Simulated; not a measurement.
# B2Ta2, PBE: a self-consistent calculation at fixed positions

Program: an electronic-structure code (development build), plane waves with its own PAW datasets. The cell is a known structure type with other elements put in, then strained and with its atoms displaced. It was generated, and needn't be a real material.

## Input

Lengths are in Å, energies in eV and positions fractional. Keys for the starting density, mixing and convergence are left out.

```yaml
crystal:
  lattice:
    - [-1.876725, 2.511267, 2.855561]
    - [3.841885, 0.045225, 0.019224]
    - [1.936553, 2.57682, -2.873633]
  atoms:
    - { symbol: B, position: [0.12917, 0.939422, 0.163496] }
    - { symbol: B, position: [0.860257, 0.995751, 0.871344] }
    - { symbol: Ta, position: [0.734715, 0.210121, 0.260969] }
    - { symbol: Ta, position: [0.259641, 0.72909, 0.771186] }
kpoints:
  mp_grid: { grid: [5, 6, 5], shift: [0.5, 0.0, 0.0] }
magnetization:
  spin_polarized: false
scf:
  occupations: { method: fermi_dirac, width: 0.0163 }
  lower_state_search: "off"
hamiltonian:
  pseudopotentials: { kind: paw }
  xc: pbe
basis:
  ecutwfc: 420
```

## Result

- Free energy: -20176.3583 eV per cell, -5044.0896 eV per atom (its zero depends on the PAW datasets)
- Energy extrapolated to zero smearing: -20176.3572 eV per cell
- Valence electrons: 32
- k-points at the start of the run: 76
- Spin: not polarised

Electrons near each atom are the smooth valence density's integral over a sphere (radii in Å: B 1.15, Ta 1.40). The spheres may overlap, only waves up to 11 Å⁻¹ are summed, and the values aren't ionic charges.

| Atom | Electrons |
|---|---|
| B 1 | 3.46 |
| B 2 | 3.47 |
| Ta 3 | 11.23 |
| Ta 4 | 11.23 |

Long-wave Fourier components of the smooth valence density, as the integral over the cell of the density times exp(-iG·r), in electrons:

| h k l | d, Å | Re | Im |
|---|---|---|---|
| 0 0 1 | 3.823 | 2.85 | -0.31 |
| 1 0 0 | 3.796 | 1.22 | 0.06 |
| 0 1 0 | 3.209 | 4.00 | 0.81 |
| 1 -1 -1 | 3.179 | 3.00 | -0.18 |
| 0 1 1 | 3.101 | -11.2 | -1.00 |
| 1 -1 0 | 3.031 | -11.6 | 2.03 |
| 1 0 -1 | 2.874 | -9.51 | -1.06 |
| 1 0 1 | 2.543 | 9.80 | -0.82 |
| 1 1 0 | 2.112 | 8.42 | 1.82 |
| 1 -1 -2 | 2.104 | 8.48 | 0.26 |
| 0 1 -1 | 2.099 | 7.86 | 2.37 |
| 2 -1 -1 | 2.073 | 8.04 | -0.42 |
| 0 1 2 | 2.009 | -0.92 | 0.01 |
| 1 1 1 | 2.009 | 1.16 | 0.12 |

This state isn't known to be the ground state.
